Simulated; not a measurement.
# Na2O2Hg, PBE: a self-consistent calculation at fixed positions

Program: an electronic-structure code (development build), plane waves with its own PAW datasets. The cell is strained, with displaced atoms. It was generated, and needn't be a real material.

## Input

Lengths are in Å, energies in eV and positions fractional. Keys for the starting density, mixing and convergence are left out.

```yaml
crystal:
  lattice:
    - [-0.006044, 3.422392, -0.003622]
    - [3.423143, -0.006044, -0.005834]
    - [1.71991, 1.715228, -6.667978]
  atoms:
    - { symbol: Na, position: [0.345688, 0.312935, 0.365846] }
    - { symbol: Na, position: [0.677986, 0.658572, 0.666493] }
    - { symbol: O, position: [0.139759, 0.148646, 0.716033] }
    - { symbol: O, position: [0.879858, 0.848254, 0.307071] }
    - { symbol: Hg, position: [0.02024, 0.994949, 0.01289] }
kpoints:
  mp_grid: { grid: [5, 5, 3], shift: [0.5, 0.5, 0.0] }
magnetization:
  spin_polarized: false
scf:
  occupations: { method: fermi_dirac }
  lower_state_search: "off"
hamiltonian:
  pseudopotentials: { kind: paw }
  xc: pbe
basis:
  ecutwfc: 420
```

## Result

- Free energy: -17921.5821 eV per cell, -3584.3164 eV per atom (its zero depends on the PAW datasets)
- Energy extrapolated to zero smearing: -17921.5821 eV per cell
- Valence electrons: 50
- k-points at the start of the run: 38
- Spin: not polarised

Electrons near each atom are the smooth valence density's integral over a sphere (radii in Å: Na 1.40, O 0.95, Hg 1.40). The spheres may overlap, only waves up to 11 Å⁻¹ are summed, and the values aren't ionic charges.

| Atom | Electrons |
|---|---|
| Na 1 | 8.39 |
| Na 2 | 8.39 |
| O 3 | 5.62 |
| O 4 | 5.62 |
| Hg 5 | 18.89 |

Long-wave Fourier components of the smooth valence density, as the integral over the cell of the density times exp(-iG·r), in electrons:

| h k l | d, Å | Re | Im |
|---|---|---|---|
| 0 0 1 | 6.663 | 4.89 | -0.22 |
| 0 0 2 | 3.332 | 0.87 | -0.10 |
| 0 1 1 | 3.318 | 13.1 | -0.95 |
| 1 0 1 | 3.317 | 12.4 | -2.44 |
| 1 0 0 | 3.313 | 12.9 | -1.60 |
| 0 1 0 | 3.313 | 12.6 | -0.10 |
| 0 1 2 | 2.716 | 16.1 | -1.85 |
| 1 0 2 | 2.714 | 15.0 | -5.01 |
| 1 0 -1 | 2.708 | 16.6 | -0.26 |
| 0 1 -1 | 2.707 | 15.8 | 3.03 |
| 1 -1 0 | 2.425 | 29.2 | -4.08 |
| 1 1 1 | 2.416 | 29.1 | -3.71 |
| 1 -1 -1 | 2.279 | 1.74 | -0.32 |
| 1 -1 1 | 2.278 | -0.72 | 0.09 |

This state isn't known to be the ground state.
